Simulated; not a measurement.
# CH4, a composed functional: a self-consistent calculation at fixed positions

Program: an electronic-structure code (development build), plane waves with its own PAW datasets. The system is an isolated atom, molecule or cluster in a periodic box.

## Input

Lengths are in Å, energies in eV and positions fractional. Keys for the starting density, mixing and convergence are left out.

```yaml
crystal:
  lattice:
    - [12.287454, 0.0, 0.0]
    - [0.0, 11.972802, 0.0]
    - [0.0, 0.0, 12.474918]
  atoms:
    - { symbol: C, position: [0.500618402, 0.498677393, 0.499069712] }
    - { symbol: H, position: [0.488894618, 0.550810026, 0.429965468] }
    - { symbol: H, position: [0.436525234, 0.456122928, 0.511351917] }
    - { symbol: H, position: [0.529777221, 0.552002645, 0.570034532] }
    - { symbol: H, position: [0.563474766, 0.447997355, 0.487087751] }
kpoints:
  mp_grid: { grid: [1, 1, 1], shift: [0.0, 0.0, 0.0] }
magnetization:
  spin_polarized: false
scf:
  occupations: { method: fermi_dirac }
  lower_state_search: "off"
hamiltonian:
  pseudopotentials: { kind: paw }
  xc: { exchange: { rpw86: 0.46, slater: 0.54 }, correlation: lda }
basis:
  ecutwfc: 420
```

## Result

- Free energy: -315.5930 eV per cell, -63.1186 eV per atom (its zero depends on the PAW datasets)
- Energy extrapolated to zero smearing: -315.5930 eV per cell
- Valence electrons: 8
- k-points at the start of the run: 1
- Spin: not polarised

Electrons near each atom are the smooth valence density's integral over a sphere (radii in Å: C 1.06, H 0.66). The spheres may overlap, only waves up to 11 Å⁻¹ are summed, and the values aren't ionic charges.

| Atom | Electrons |
|---|---|
| C 1 | 4.82 |
| H 2 | 0.89 |
| H 3 | 1.07 |
| H 4 | 0.80 |
| H 5 | 1.00 |

Long-wave Fourier components of the smooth valence density, as its integral over the cell times exp(-iG·r), in electrons:

| h k l | d, Å | Re | Im |
|---|---|---|---|
| 0 0 1 | 12.475 | -7.59 | -0.03 |
| 1 0 0 | 12.287 | -7.61 | 0.12 |
| 0 1 0 | 11.973 | -7.58 | 0.02 |
| 1 0 1 | 8.754 | 7.18 | -0.08 |
| 1 0 -1 | 8.754 | 7.26 | -0.14 |
| 0 1 1 | 8.638 | 7.19 | 0.06 |
| 0 1 -1 | 8.638 | 7.21 | 0.01 |
| 1 1 0 | 8.575 | 7.20 | -0.16 |
| 1 -1 0 | 8.575 | 7.22 | -0.06 |
| 1 1 1 | 7.067 | -6.80 | 0.02 |
| 1 1 -1 | 7.067 | -6.88 | 0.17 |
| 1 -1 1 | 7.067 | -6.83 | 0.11 |
| 1 -1 -1 | 7.067 | -6.88 | 0.09 |
| 0 0 2 | 6.237 | 6.51 | 0.06 |

This state isn't known to be the ground state.
